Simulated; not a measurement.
# Se8SnMo6, a composed functional: a self-consistent calculation at fixed positions

Program: an electronic-structure code (development build), plane waves with its own PAW datasets. The cell is a known structure type with other elements put in, at an estimated volume. It was generated, and needn't be a real material.

## Input

Lengths are in Å, energies in eV and positions fractional. Keys for the starting density, mixing and convergence are left out.

```yaml
crystal:
  lattice:
    - [6.803133, 0.0, 0.0]
    - [0.035626, 6.803039, 0.0]
    - [0.035626, 0.035438, 6.802946]
  atoms:
    - { symbol: Se, position: [0.37939, 0.12593, 0.74358] }
    - { symbol: Se, position: [0.74358, 0.37939, 0.12593] }
    - { symbol: Se, position: [0.12593, 0.74358, 0.37939] }
    - { symbol: Se, position: [0.62061, 0.87407, 0.25642] }
    - { symbol: Se, position: [0.25642, 0.62061, 0.87407] }
    - { symbol: Se, position: [0.87407, 0.25642, 0.62061] }
    - { symbol: Se, position: [0.24117, 0.24117, 0.24117] }
    - { symbol: Se, position: [0.75883, 0.75883, 0.75883] }
    - { symbol: Sn, position: [0.0, 0.0, 0.0] }
    - { symbol: Mo, position: [0.22509, 0.41632, 0.56109] }
    - { symbol: Mo, position: [0.56109, 0.22509, 0.41632] }
    - { symbol: Mo, position: [0.41632, 0.56109, 0.22509] }
    - { symbol: Mo, position: [0.77491, 0.58368, 0.43891] }
    - { symbol: Mo, position: [0.43891, 0.77491, 0.58368] }
    - { symbol: Mo, position: [0.58368, 0.43891, 0.77491] }
kpoints:
  mp_grid: { grid: [3, 3, 3], shift: [0.0, 0.0, 0.0] }
magnetization:
  spin_polarized: false
scf:
  occupations: { method: fermi_dirac }
  lower_state_search: "off"
hamiltonian:
  pseudopotentials: { kind: paw }
  xc:
    exchange: { pbe: { weight: 1.0, kappa: 0.914, mu: 0.1399 } }
    correlation: lda
basis:
  ecutwfc: 420
```

## Result

- Free energy: -79436.8536 eV per cell, -5295.7902 eV per atom (its zero depends on the PAW datasets)
- Energy extrapolated to zero smearing: -79436.7006 eV per cell
- Valence electrons: 226
- k-points at the start of the run: 6
- Spin: not polarised

Electrons near each atom are the smooth valence density's integral over a sphere (radii in Å: Se 1.40, Sn 1.40, Mo 1.40). The spheres may overlap, only waves up to 11 Å⁻¹ are summed, and the values aren't ionic charges.

| Atom | Electrons |
|---|---|
| Se 1 | 15.23 |
| Se 2 | 15.23 |
| Se 3 | 15.23 |
| Se 4 | 15.23 |
| Se 5 | 15.23 |
| Se 6 | 15.23 |
| Se 7 | 15.32 |
| Se 8 | 15.32 |
| Sn 9 | 12.00 |
| Mo 10 | 12.84 |
| Mo 11 | 12.84 |
| Mo 12 | 12.84 |
| Mo 13 | 12.84 |
| Mo 14 | 12.84 |
| Mo 15 | 12.84 |

Long-wave Fourier components of the smooth valence density, as its integral over the cell times exp(-iG·r), in electrons:

| h k l | d, Å | Re | Im |
|---|---|---|---|
| 1 0 0 | 6.803 | -28.3 | 0.00 |
| 0 0 1 | 6.803 | -28.3 | 0.00 |
| 0 1 0 | 6.803 | -28.3 | 0.00 |
| 1 0 1 | 4.823 | 7.50 | 0.00 |
| 1 1 0 | 4.823 | 7.50 | 0.00 |
| 0 1 1 | 4.823 | 7.50 | 0.00 |
| 1 -1 0 | 4.798 | 9.71 | 0.00 |
| 0 1 -1 | 4.798 | 9.71 | 0.00 |
| 1 0 -1 | 4.798 | 9.71 | 0.00 |
| 1 1 1 | 3.948 | 23.0 | 0.00 |
| 1 1 -1 | 3.921 | 16.8 | 0.00 |
| 1 -1 1 | 3.921 | 16.8 | 0.00 |
| 1 -1 -1 | 3.921 | 16.8 | 0.00 |
| 2 0 0 | 3.401 | -32.2 | 0.00 |

This state isn't known to be the ground state.
